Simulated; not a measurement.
# IrO6Ba2Sr, PBE: a self-consistent calculation at fixed positions

Program: an electronic-structure code (development build), plane waves with its own PAW datasets. The cell is strained, with displaced atoms. It was generated, and needn't be a real material.

## Input

Lengths are in Å, energies in eV and positions fractional. Keys for the starting density, mixing and convergence are left out.

```yaml
crystal:
  lattice:
    - [5.929687, 5.0e-05, -0.002298]
    - [2.921761, 5.150396, -0.002615]
    - [2.919844, 1.698686, 4.863031]
  atoms:
    - { symbol: Ir, position: [0.503407, 0.496515, 0.505773] }
    - { symbol: O, position: [0.730359, 0.716916, 0.279651] }
    - { symbol: O, position: [0.276171, 0.715253, 0.726323] }
    - { symbol: O, position: [0.722302, 0.267203, 0.729957] }
    - { symbol: O, position: [0.270684, 0.27824, 0.725482] }
    - { symbol: O, position: [0.275598, 0.724871, 0.280923] }
    - { symbol: O, position: [0.737707, 0.272506, 0.27384] }
    - { symbol: Ba, position: [0.256275, 0.244394, 0.254457] }
    - { symbol: Ba, position: [0.749376, 0.766406, 0.73903] }
    - { symbol: Sr, position: [0.989994, 0.000617, 0.006253] }
kpoints:
  mp_grid: { grid: [4, 4, 4], shift: [0.0, 0.0, 0.0] }
magnetization:
  spin_polarized: false
scf:
  occupations: { method: gaussian, width: 0.037 }
  lower_state_search: "off"
hamiltonian:
  pseudopotentials: { kind: paw }
  xc: pbe
basis:
  ecutwfc: 420
```

## Result

- Free energy: -30788.3139 eV per cell, -3078.8314 eV per atom (its zero depends on the PAW datasets)
- Energy extrapolated to zero smearing: -30788.3115 eV per cell
- Valence electrons: 83
- k-points at the start of the run: 36
- Spin: not polarised

Electrons near each atom are the smooth valence density's integral over a sphere (radii in Å: Ir 1.40, O 0.95, Ba 1.40, Sr 1.40). The spheres may overlap, only waves up to 11 Å⁻¹ are summed, and the values aren't ionic charges.

| Atom | Electrons |
|---|---|
| Ir 1 | 17.37 |
| O 2 | 5.73 |
| O 3 | 5.74 |
| O 4 | 5.75 |
| O 5 | 5.71 |
| O 6 | 5.71 |
| O 7 | 5.72 |
| Ba 8 | 7.36 |
| Ba 9 | 7.36 |
| Sr 10 | 8.44 |

Long-wave Fourier components of the smooth valence density, as its integral over the cell times exp(-iG·r), in electrons:

| h k l | d, Å | Re | Im |
|---|---|---|---|
| 1 0 0 | 4.869 | -10.9 | 0.78 |
| 0 0 1 | 4.865 | -12.0 | 0.25 |
| 0 1 0 | 4.863 | -10.8 | -0.50 |
| 1 1 1 | 4.820 | -12.1 | 0.59 |
| 1 1 0 | 4.207 | 18.9 | 1.12 |
| 1 0 1 | 4.204 | 19.0 | -0.99 |
| 0 1 1 | 4.200 | 19.0 | -0.79 |
| 1 0 -1 | 2.984 | 12.7 | 0.99 |
| 0 1 -1 | 2.983 | 12.9 | -0.07 |
| 1 -1 0 | 2.982 | 12.8 | 0.70 |
| 2 1 1 | 2.965 | 12.7 | -0.90 |
| 1 2 1 | 2.961 | 13.0 | -0.65 |
| 1 1 2 | 2.960 | 12.9 | -0.66 |
| 1 1 -1 | 2.544 | -1.86 | 0.07 |

This state isn't known to be the ground state.
